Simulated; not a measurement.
# Pd3Pr3In3, r2SCAN: a self-consistent calculation at fixed positions

Program: an electronic-structure code (development build), plane waves with its own PAW datasets. The cell is a known structure type with other elements put in, at an estimated volume. It was generated, and needn't be a real material.

## Input

Lengths are in Å, energies in eV and positions fractional. Keys for the starting density, mixing and convergence are left out.

```yaml
crystal:
  lattice:
    - [7.463604, 0.0, 0.0]
    - [-3.731802, 6.463675, 0.0]
    - [0.0, 0.0, 4.06621]
  atoms:
    - { symbol: Pd, position: [0.3333, 0.6667, 0.0] }
    - { symbol: Pd, position: [0.6667, 0.3333, 0.0] }
    - { symbol: Pd, position: [0.0, 0.0, 0.5] }
    - { symbol: Pr, position: [0.585, 0.0, 0.5] }
    - { symbol: Pr, position: [0.415, 0.415, 0.5] }
    - { symbol: Pr, position: [0.0, 0.585, 0.5] }
    - { symbol: In, position: [0.245, 0.0, 0.0] }
    - { symbol: In, position: [0.755, 0.755, 0.0] }
    - { symbol: In, position: [0.0, 0.245, 0.0] }
kpoints:
  mp_grid: { grid: [3, 3, 5], shift: [0.0, 0.0, 0.5] }
magnetization:
  spin_polarized: false
scf:
  occupations: { method: fermi_dirac, width: 0.0676 }
  lower_state_search: standard
hamiltonian:
  pseudopotentials: { kind: paw }
  xc: r2scan
basis:
  ecutwfc: 500
```

## Result

- Free energy: -58642.0188 eV per cell, -6515.7799 eV per atom (its zero depends on the PAW datasets)
- Energy extrapolated to zero smearing: -58641.7560 eV per cell
- Valence electrons: 132
- k-points at the start of the run: 23 (the crystal's symmetry wasn't imposed)
- Spin: not polarised

Electrons near each atom are the smooth valence density's integral over a sphere (radii in Å: Pd 1.40, Pr 1.40, In 1.40). The spheres may overlap, only waves up to 11 Å⁻¹ are summed, and the values aren't ionic charges.

| Atom | Electrons |
|---|---|
| Pd 1 | 17.43 |
| Pd 2 | 17.43 |
| Pd 3 | 17.51 |
| Pr 4 | 10.44 |
| Pr 5 | 10.44 |
| Pr 6 | 10.44 |
| In 7 | 11.66 |
| In 8 | 11.66 |
| In 9 | 11.66 |

Long-wave Fourier components of the smooth valence density, as its integral over the cell times exp(-iG·r), in electrons:

| h k l | d, Å | Re | Im |
|---|---|---|---|
| 0 1 0 | 6.464 | 4.49 | 0.00 |
| 1 0 0 | 6.464 | 4.49 | 0.00 |
| 1 -1 0 | 6.464 | 4.47 | 0.00 |
| 0 0 1 | 4.066 | 18.9 | 0.00 |
| 1 1 0 | 3.732 | 23.1 | -3.65 |
| 1 -2 0 | 3.732 | 23.1 | -3.65 |
| 2 -1 0 | 3.732 | 23.1 | 3.65 |
| 0 1 1 | 3.442 | -12.1 | 0.00 |
| 0 1 -1 | 3.442 | -12.1 | 0.00 |
| 1 0 1 | 3.442 | -12.1 | 0.00 |
| 1 0 -1 | 3.442 | -12.1 | 0.00 |
| 1 -1 1 | 3.442 | -12.1 | 0.00 |
| 1 -1 -1 | 3.442 | -12.1 | 0.00 |
| 0 2 0 | 3.232 | 3.99 | 0.00 |

This state isn't known to be the ground state.
